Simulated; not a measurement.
# Cl6Fe2, a composed functional: a self-consistent calculation at fixed positions

Program: an electronic-structure code (development build), plane waves with its own PAW datasets. The cell is strained, with displaced atoms. It was generated, and needn't be a real material.

## Input

Lengths are in Å, energies in eV and positions fractional. Keys for the starting density, mixing and convergence are left out.

```yaml
crystal:
  lattice:
    - [6.043783, -0.079278, -0.001475]
    - [-3.090548, 5.478197, 0.004505]
    - [0.044358, -3.621533, 6.007176]
  atoms:
    - { symbol: Cl, position: [0.070253, 0.522659, 0.234356] }
    - { symbol: Cl, position: [0.670999, 0.752602, 0.188644] }
    - { symbol: Cl, position: [0.465179, 0.167964, 0.266884] }
    - { symbol: Cl, position: [0.915589, 0.493016, 0.742226] }
    - { symbol: Cl, position: [0.295728, 0.247922, 0.794426] }
    - { symbol: Cl, position: [0.548586, 0.852592, 0.752437] }
    - { symbol: Fe, position: [0.345302, 0.686627, 0.98501] }
    - { symbol: Fe, position: [0.675878, 0.34428, 0.038915] }
kpoints:
  mp_grid: { grid: [4, 4, 3], shift: [0.5, 0.5, 0.5] }
magnetization:
  spin_polarized: false
scf:
  occupations: { method: fermi_dirac }
  lower_state_search: "off"
hamiltonian:
  pseudopotentials: { kind: paw }
  xc: { exchange: { b88: 0.81, rpbe: 0.19 }, correlation: pbe }
basis:
  ecutwfc: 420
```

## Result

- Free energy: -15477.3224 eV per cell, -1934.6653 eV per atom (its zero depends on the PAW datasets)
- Energy extrapolated to zero smearing: -15477.1244 eV per cell
- Valence electrons: 74
- k-points at the start of the run: 24
- Spin: not polarised

Electrons near each atom are the smooth valence density's integral over a sphere (radii in Å: Cl 1.28, Fe 1.40). The spheres may overlap, only waves up to 11 Å⁻¹ are summed, and the values aren't ionic charges.

| Atom | Electrons |
|---|---|
| Cl 1 | 6.18 |
| Cl 2 | 6.24 |
| Cl 3 | 6.14 |
| Cl 4 | 6.09 |
| Cl 5 | 6.16 |
| Cl 6 | 6.13 |
| Fe 7 | 15.56 |
| Fe 8 | 15.47 |

Long-wave Fourier components of the smooth valence density, as its integral over the cell times exp(-iG·r), in electrons:

| h k l | d, Å | Re | Im |
|---|---|---|---|
| 0 0 1 | 6.010 | 31.9 | -1.78 |
| 0 1 -1 | 5.204 | -11.6 | 0.95 |
| 1 -1 0 | 5.122 | -17.8 | -0.41 |
| 1 0 0 | 5.019 | -18.9 | 1.38 |
| 0 1 0 | 4.659 | -17.3 | 1.34 |
| 1 -1 1 | 4.593 | -16.7 | 2.90 |
| 1 0 -1 | 4.520 | -19.4 | -0.82 |
| 0 1 -2 | 3.468 | -5.91 | -1.52 |
| 1 -1 -1 | 3.446 | -4.76 | -0.40 |
| 1 0 1 | 3.413 | -7.82 | 1.95 |
| 1 -2 1 | 3.144 | 9.44 | -0.27 |
| 1 1 -1 | 3.074 | 14.1 | -1.46 |
| 2 -1 0 | 3.021 | 13.8 | -2.56 |
| 0 1 1 | 3.007 | -12.7 | 3.51 |

This state isn't known to be the ground state.
